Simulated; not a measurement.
# Re2Sb2, a composed functional: a self-consistent calculation at fixed positions

Program: an electronic-structure code (development build), plane waves with its own PAW datasets. The cell is a crystal's, with a point defect. It was generated, and needn't be a real material.

## Input

Lengths are in Å, energies in eV and positions fractional. Keys for the starting density, mixing and convergence are left out.

```yaml
crystal:
  lattice:
    - [-2.677064, 0.095456, 2.83566]
    - [2.723461, 0.100877, 2.882057]
    - [0.005421, 5.713539, 0.196333]
  atoms:
    - { symbol: Re, position: [0.97285, 0.01661, 0.996475] }
    - { symbol: Sb, position: [0.504618, 0.512223, 0.507463] }
    - { symbol: Re, position: [0.024177, 0.042682, 0.509546] }
    - { symbol: Sb, position: [0.517912, 0.462608, 0.988298] }
kpoints:
  mp_grid: { grid: [5, 5, 3], shift: [0.5, 0.0, 0.5] }
magnetization:
  spin_polarized: false
scf:
  occupations: { method: fermi_dirac }
  lower_state_search: "off"
hamiltonian:
  pseudopotentials: { kind: paw }
  xc: { exchange: r2scan, correlation: pbe }
basis:
  ecutwfc: 500
```

## Result

- Free energy: -34748.5605 eV per cell, -8687.1401 eV per atom (its zero depends on the PAW datasets)
- Energy extrapolated to zero smearing: -34748.4825 eV per cell
- Valence electrons: 60
- k-points at the start of the run: 38
- Spin: not polarised

Electrons near each atom are the smooth valence density's integral over a sphere (radii in Å: Re 1.40, Sb 1.40). The spheres may overlap, only waves up to 11 Å⁻¹ are summed, and the values aren't ionic charges.

| Atom | Electrons |
|---|---|
| Re 1 | 13.55 |
| Sb 2 | 13.29 |
| Re 3 | 13.48 |
| Sb 4 | 13.36 |

Long-wave Fourier components of the smooth valence density, as its integral over the cell times exp(-iG·r), in electrons:

| h k l | d, Å | Re | Im |
|---|---|---|---|
| 0 0 1 | 5.703 | 0.00 | 2.56 |
| 0 1 0 | 3.955 | -0.65 | -5.62 |
| 1 0 0 | 3.890 | -0.76 | 1.71 |
| 0 1 1 | 3.326 | 0.85 | -1.93 |
| 1 0 1 | 3.285 | 0.01 | 3.37 |
| 0 1 -1 | 3.179 | 0.25 | -1.13 |
| 1 0 -1 | 3.147 | 0.10 | 4.01 |
| 1 1 0 | 2.853 | 31.6 | -2.54 |
| 0 0 2 | 2.852 | 32.3 | -0.11 |
| 1 -1 0 | 2.700 | 29.7 | 0.51 |
| 1 1 1 | 2.625 | 0.74 | 6.62 |
| 1 1 -1 | 2.485 | 0.45 | 3.33 |
| 1 -1 -1 | 2.441 | -0.72 | -3.20 |
| 1 -1 1 | 2.439 | -0.57 | -0.37 |

This state isn't known to be the ground state.
